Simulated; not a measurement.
# GeCs2F6, PBE: a self-consistent calculation at fixed positions

Program: an electronic-structure code (development build), plane waves with its own PAW datasets. The cell matches entry 1010286 of the Crystallography Open Database, at 1.001 times its volume per atom.

## Input

Lengths are in Å, energies in eV and positions fractional. Keys for the starting density, mixing and convergence are left out.

```yaml
crystal:
  lattice:
    - [0.0, 4.496921, 4.496921]
    - [4.496921, 0.0, 4.496921]
    - [4.496921, 4.496921, 0.0]
  atoms:
    - { symbol: Ge, position: [0.0, 0.0, 0.0] }
    - { symbol: Cs, position: [0.25, 0.25, 0.25] }
    - { symbol: Cs, position: [0.75, 0.75, 0.75] }
    - { symbol: F, position: [0.8, 0.2, 0.2] }
    - { symbol: F, position: [0.2, 0.8, 0.2] }
    - { symbol: F, position: [0.2, 0.8, 0.8] }
    - { symbol: F, position: [0.8, 0.2, 0.8] }
    - { symbol: F, position: [0.2, 0.2, 0.8] }
    - { symbol: F, position: [0.8, 0.8, 0.2] }
kpoints:
  mp_grid: { grid: [4, 4, 4], shift: [0.0, 0.0, 0.0] }
magnetization:
  spin_polarized: false
scf:
  occupations: { method: fermi_dirac }
  lower_state_search: "off"
hamiltonian:
  pseudopotentials: { kind: paw }
  xc: pbe
basis:
  ecutwfc: 420
```

## Result

- Free energy: -20494.8549 eV per cell, -2277.2061 eV per atom (its zero depends on the PAW datasets)
- Energy extrapolated to zero smearing: -20494.8549 eV per cell
- Valence electrons: 74
- k-points at the start of the run: 8
- Spin: not polarised

Electrons near each atom are the smooth valence density's integral over a sphere (radii in Å: Ge 1.40, Cs 1.40, F 0.96). The spheres may overlap, only waves up to 11 Å⁻¹ are summed, and the values aren't ionic charges.

| Atom | Electrons |
|---|---|
| Ge 1 | 15.36 |
| Cs 2 | 6.66 |
| Cs 3 | 6.66 |
| F 4 | 6.74 |
| F 5 | 6.74 |
| F 6 | 6.74 |
| F 7 | 6.74 |
| F 8 | 6.74 |
| F 9 | 6.74 |

Long-wave Fourier components of the smooth valence density, as its integral over the cell times exp(-iG·r), in electrons:

| h k l | d, Å | Re | Im |
|---|---|---|---|
| 0 0 1 | 5.193 | 23.8 | 0.00 |
| 0 1 0 | 5.193 | 23.8 | 0.00 |
| 1 0 0 | 5.193 | 23.8 | 0.00 |
| 1 1 1 | 5.193 | 23.8 | 0.00 |
| 0 1 1 | 4.497 | 15.8 | 0.00 |
| 1 0 1 | 4.497 | 15.8 | 0.00 |
| 1 1 0 | 4.497 | 15.8 | 0.00 |
| 0 1 -1 | 3.180 | 9.41 | 0.00 |
| 1 0 -1 | 3.180 | 9.41 | 0.00 |
| 1 1 2 | 3.180 | 9.41 | 0.00 |
| 1 2 1 | 3.180 | 9.41 | 0.00 |
| 1 -1 0 | 3.180 | 9.41 | 0.00 |
| 2 1 1 | 3.180 | 9.41 | 0.00 |
| 0 1 2 | 2.712 | 6.92 | 0.00 |

This state isn't known to be the ground state.
